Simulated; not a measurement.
# K2NiO2, a composed functional: a self-consistent calculation at fixed positions

Program: an electronic-structure code (development build), plane waves with its own PAW datasets. The cell is strained, with displaced atoms. It was generated, and needn't be a real material.

## Input

Lengths are in Å, energies in eV and positions fractional. Keys for the starting density, mixing and convergence are left out.

```yaml
crystal:
  lattice:
    - [-0.024521, 4.073536, 0.012487]
    - [3.993115, -0.024521, -0.007749]
    - [1.996882, 2.004229, -6.594657]
  atoms:
    - { symbol: K, position: [0.65873, 0.667017, 0.669345], spin: 0.0 }
    - { symbol: K, position: [0.339996, 0.344366, 0.312448], spin: 0.0 }
    - { symbol: Ni, position: [0.996389, 0.988734, 0.001624], spin: 2.0 }
    - { symbol: O, position: [0.851483, 0.859123, 0.270812], spin: 0.0 }
    - { symbol: O, position: [0.141737, 0.135223, 0.733734], spin: 0.0 }
kpoints:
  mp_grid: { grid: [3, 3, 2], shift: [0, 0, 0] }
magnetization:
  spin_polarized: true
scf:
  occupations: { method: methfessel_paxton, width: 0.1013 }
hamiltonian:
  pseudopotentials: { kind: paw }
  xc:
    exchange: pbe
    correlation: pbe
    exx: { coeff: 0.416, omega: 0.307 }
basis:
  ecutwfc: 420
```

## Result

The hybrid ran on the mesh above. Its free energy and density were then corrected to a 5×5×3 mesh, by adding the change that a PBE run showed between the two meshes.

- Free energy: -10050.8565 eV per cell, -2010.1713 eV per atom (its zero depends on the PAW datasets)
- Valence electrons: 48
- k-points at the start of the run: 10
- Spin: collinear
- Total spin moment of the cell: about 2.0 μB

Electrons near each atom are the smooth valence density's integral over a sphere (radii in Å: K 1.40, Ni 1.38, O 0.95). The spheres may overlap, only waves up to 11 Å⁻¹ are summed, and the values aren't ionic charges. The spin moments are the program's own, from other spheres that don't overlap.

| Atom | Electrons | Spin moment, μB |
|---|---|---|
| K 1 | 7.85 | 0.00 |
| K 2 | 7.84 | 0.00 |
| Ni 3 | 17.99 | 1.60 |
| O 4 | 5.66 | 0.20 |
| O 5 | 5.65 | 0.21 |

Long-wave Fourier components of the smooth valence density, as its integral over the cell times exp(-iG·r), in electrons:

| h k l | d, Å | Re | Im |
|---|---|---|---|
| 0 0 1 | 6.597 | 8.59 | -0.52 |
| 1 0 0 | 3.899 | 14.7 | 0.46 |
| 1 0 1 | 3.885 | 16.0 | -0.16 |
| 0 1 1 | 3.826 | 15.4 | 0.77 |
| 0 1 0 | 3.818 | 15.1 | 1.40 |
| 0 0 2 | 3.298 | -2.50 | -0.79 |
| 1 0 -1 | 2.998 | 15.6 | -0.37 |
| 1 0 2 | 2.979 | 16.2 | 1.26 |
| 0 1 2 | 2.962 | 15.9 | 1.53 |
| 0 1 -1 | 2.951 | 15.6 | -0.09 |
| 1 -1 0 | 2.869 | 31.6 | -0.21 |
| 1 1 1 | 2.834 | 31.3 | 1.54 |
| 1 -1 -1 | 2.638 | 7.39 | -0.43 |
| 1 -1 1 | 2.624 | 7.92 | -1.11 |

This state isn't known to be the ground state.
